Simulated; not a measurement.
# InHoAg2, r2SCAN: a self-consistent calculation at fixed positions

Program: an electronic-structure code (development build), plane waves with its own PAW datasets. The cell is a known structure type with other elements put in, at an estimated volume. It was generated, and needn't be a real material.

## Input

Lengths are in Å, energies in eV and positions fractional. Keys for the starting density, mixing and convergence are left out.

```yaml
crystal:
  lattice:
    - [0.0, 3.421189, 3.421189]
    - [3.421189, 0.0, 3.421189]
    - [3.421189, 3.421189, 0.0]
  atoms:
    - { symbol: In, position: [0.0, 0.0, 0.0] }
    - { symbol: Ho, position: [0.5, 0.5, 0.5] }
    - { symbol: Ag, position: [0.25, 0.25, 0.25] }
    - { symbol: Ag, position: [0.75, 0.75, 0.75] }
kpoints:
  mp_grid: { grid: [5, 5, 5], shift: [0.0, 0.0, 0.0] }
magnetization:
  spin_polarized: false
scf:
  occupations: { method: fermi_dirac }
  lower_state_search: standard
hamiltonian:
  pseudopotentials: { kind: paw }
  xc: r2scan
basis:
  ecutwfc: 500
```

## Result

- Free energy: -32149.0396 eV per cell, -8037.2599 eV per atom (its zero depends on the PAW datasets)
- Energy extrapolated to zero smearing: -32148.8218 eV per cell
- Valence electrons: 72
- k-points at the start of the run: 63 (the crystal's symmetry wasn't imposed)
- Spin: not polarised

Electrons near each atom are the smooth valence density's integral over a sphere (radii in Å: In 1.40, Ho 1.40, Ag 1.40). The spheres may overlap, only waves up to 11 Å⁻¹ are summed, and the values aren't ionic charges.

| Atom | Electrons |
|---|---|
| In 1 | 11.54 |
| Ho 2 | 18.98 |
| Ag 3 | 18.18 |
| Ag 4 | 18.18 |

Long-wave Fourier components of the smooth valence density, as its integral over the cell times exp(-iG·r), in electrons:

| h k l | d, Å | Re | Im |
|---|---|---|---|
| 0 0 1 | 3.950 | -6.56 | 0.00 |
| 0 1 0 | 3.950 | -6.56 | 0.00 |
| 1 0 0 | 3.950 | -6.56 | 0.00 |
| 1 1 1 | 3.950 | -6.56 | 0.00 |
| 0 1 1 | 3.421 | -4.45 | 0.00 |
| 1 0 1 | 3.421 | -4.45 | 0.00 |
| 1 1 0 | 3.421 | -4.45 | 0.00 |
| 0 1 -1 | 2.419 | 38.4 | 0.00 |
| 1 0 -1 | 2.419 | 38.4 | 0.00 |
| 1 1 2 | 2.419 | 38.4 | 0.00 |
| 1 2 1 | 2.419 | 38.4 | 0.00 |
| 1 -1 0 | 2.419 | 38.4 | 0.00 |
| 2 1 1 | 2.419 | 38.4 | 0.00 |
| 0 1 2 | 2.063 | -4.83 | 0.00 |

This state isn't known to be the ground state.
